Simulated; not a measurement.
# Cl6Cs2Cr2, a composed functional: a self-consistent calculation at fixed positions

Program: an electronic-structure code (development build), plane waves with its own PAW datasets. The cell is a slab in vacuum. It was generated, and needn't be a real material.

## Input

Lengths are in Å, energies in eV and positions fractional. Keys for the starting density, mixing and convergence are left out.

```yaml
crystal:
  lattice:
    - [7.08543, 0.0, 0.0]
    - [-0.083705, 6.032563, 0.0]
    - [0.0, 0.0, 20.97391493]
  atoms:
    - { symbol: Cl, position: [0.487292, 0.312728, 0.54539509] }
    - { symbol: Cl, position: [0.506393, 0.801614, 0.46708539] }
    - { symbol: Cl, position: [0.256211, 0.28675, 0.41865115] }
    - { symbol: Cl, position: [0.005488, 0.77023, 0.45604597] }
    - { symbol: Cl, position: [0.039868, 0.286897, 0.554735] }
    - { symbol: Cl, position: [0.277936, 0.756397, 0.59188447] }
    - { symbol: Cs, position: [0.813453, 0.844273, 0.5947347] }
    - { symbol: Cs, position: [0.783085, 0.289835, 0.4052653] }
    - { symbol: Cr, position: [0.22752, 0.056932, 0.50826771] }
    - { symbol: Cr, position: [0.270505, 0.532514, 0.49850741] }
kpoints:
  mp_grid: { grid: [3, 3, 1], shift: [0.5, 0.5, 0.0] }
magnetization:
  spin_polarized: false
scf:
  occupations: { method: fermi_dirac, width: 0.0146 }
  lower_state_search: "off"
hamiltonian:
  pseudopotentials: { kind: paw }
  xc: { exchange: r2scan, correlation: pbe }
efield:
  axis: 3
  dipole_correction: true
basis:
  ecutwfc: 500
```

## Result

- Free energy: -24649.4286 eV per cell, -2464.9429 eV per atom (its zero depends on the PAW datasets)
- Energy extrapolated to zero smearing: -24649.4195 eV per cell
- Valence electrons: 88
- k-points at the start of the run: 5
- Spin: not polarised

Electrons near each atom are the smooth valence density's integral over a sphere (radii in Å: Cl 1.28, Cs 1.40, Cr 1.40). The spheres may overlap, only waves up to 11 Å⁻¹ are summed, and the values aren't ionic charges.

| Atom | Electrons |
|---|---|
| Cl 1 | 6.33 |
| Cl 2 | 6.28 |
| Cl 3 | 6.38 |
| Cl 4 | 6.28 |
| Cl 5 | 6.39 |
| Cl 6 | 6.30 |
| Cs 7 | 6.71 |
| Cs 8 | 6.69 |
| Cr 9 | 13.32 |
| Cr 10 | 13.47 |

Long-wave Fourier components of the smooth valence density, as its integral over the cell times exp(-iG·r), in electrons:

| h k l | d, Å | Re | Im |
|---|---|---|---|
| 0 0 1 | 20.974 | -80.7 | 1.98 |
| 0 0 2 | 10.487 | 61.6 | -3.21 |
| 1 0 0 | 7.085 | 2.77 | -26.5 |
| 0 0 3 | 6.991 | -38.2 | 3.35 |
| 1 0 1 | 6.712 | -0.31 | 26.8 |
| 1 0 -1 | 6.712 | -3.73 | 26.4 |
| 0 1 0 | 6.033 | -0.61 | -2.21 |
| 1 0 2 | 5.871 | -2.72 | -26.8 |
| 1 0 -2 | 5.871 | 2.96 | -26.3 |
| 0 1 1 | 5.798 | -5.20 | 4.72 |
| 0 1 -1 | 5.798 | 6.67 | -0.61 |
| 0 0 4 | 5.244 | 18.2 | -2.58 |
| 0 1 2 | 5.229 | 6.87 | -5.61 |
| 0 1 -2 | 5.229 | -8.87 | 2.47 |

This state isn't known to be the ground state.
